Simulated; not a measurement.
# Mg2I2F2, PBE: a self-consistent calculation at fixed positions

Program: an electronic-structure code (development build), plane waves with its own PAW datasets. The cell is a known structure type with other elements put in, at an estimated volume. It was generated, and needn't be a real material.

## Input

Lengths are in Å, energies in eV and positions fractional. Keys for the starting density, mixing and convergence are left out.

```yaml
crystal:
  lattice:
    - [3.933268, 0.0, 0.0]
    - [0.0, 3.933268, 0.0]
    - [0.0, 0.0, 8.168395]
  atoms:
    - { symbol: Mg, position: [0.25, 0.25, 0.16392] }
    - { symbol: Mg, position: [0.75, 0.75, 0.83608] }
    - { symbol: I, position: [0.25, 0.25, 0.66297] }
    - { symbol: I, position: [0.75, 0.75, 0.33703] }
    - { symbol: F, position: [0.75, 0.25, 0.0] }
    - { symbol: F, position: [0.25, 0.75, 0.0] }
kpoints:
  mp_grid: { grid: [5, 5, 3], shift: [0.5, 0.5, 0.0] }
magnetization:
  spin_polarized: false
scf:
  occupations: { method: fermi_dirac }
  lower_state_search: "off"
hamiltonian:
  pseudopotentials: { kind: paw }
  xc: pbe
basis:
  ecutwfc: 420
```

## Result

- Free energy: -20496.3009 eV per cell, -3416.0502 eV per atom (its zero depends on the PAW datasets)
- Energy extrapolated to zero smearing: -20496.3009 eV per cell
- Valence electrons: 68
- k-points at the start of the run: 12
- Spin: not polarised

Electrons near each atom are the smooth valence density's integral over a sphere (radii in Å: Mg 1.40, I 1.40, F 0.96). The spheres may overlap, only waves up to 11 Å⁻¹ are summed, and the values aren't ionic charges.

| Atom | Electrons |
|---|---|
| Mg 1 | 8.61 |
| Mg 2 | 8.61 |
| I 3 | 15.14 |
| I 4 | 15.14 |
| F 5 | 6.68 |
| F 6 | 6.68 |

Long-wave Fourier components of the smooth valence density, as its integral over the cell times exp(-iG·r), in electrons:

| h k l | d, Å | Re | Im |
|---|---|---|---|
| 0 0 1 | 8.168 | 6.83 | 0.00 |
| 0 0 2 | 4.084 | -6.55 | 0.00 |
| 0 1 1 | 3.544 | 6.98 | 0.00 |
| 0 1 -1 | 3.544 | -6.98 | 0.00 |
| 1 0 1 | 3.544 | 6.98 | 0.00 |
| 1 0 -1 | 3.544 | -6.98 | 0.00 |
| 0 1 2 | 2.833 | -29.1 | 0.00 |
| 0 1 -2 | 2.833 | 29.1 | 0.00 |
| 1 0 2 | 2.833 | -29.1 | 0.00 |
| 1 0 -2 | 2.833 | 29.1 | 0.00 |
| 1 1 0 | 2.781 | -21.8 | 0.00 |
| 1 -1 0 | 2.781 | 21.8 | 0.00 |
| 0 0 3 | 2.723 | 15.3 | 0.00 |
| 1 1 1 | 2.633 | 12.7 | 0.00 |

This state isn't known to be the ground state.
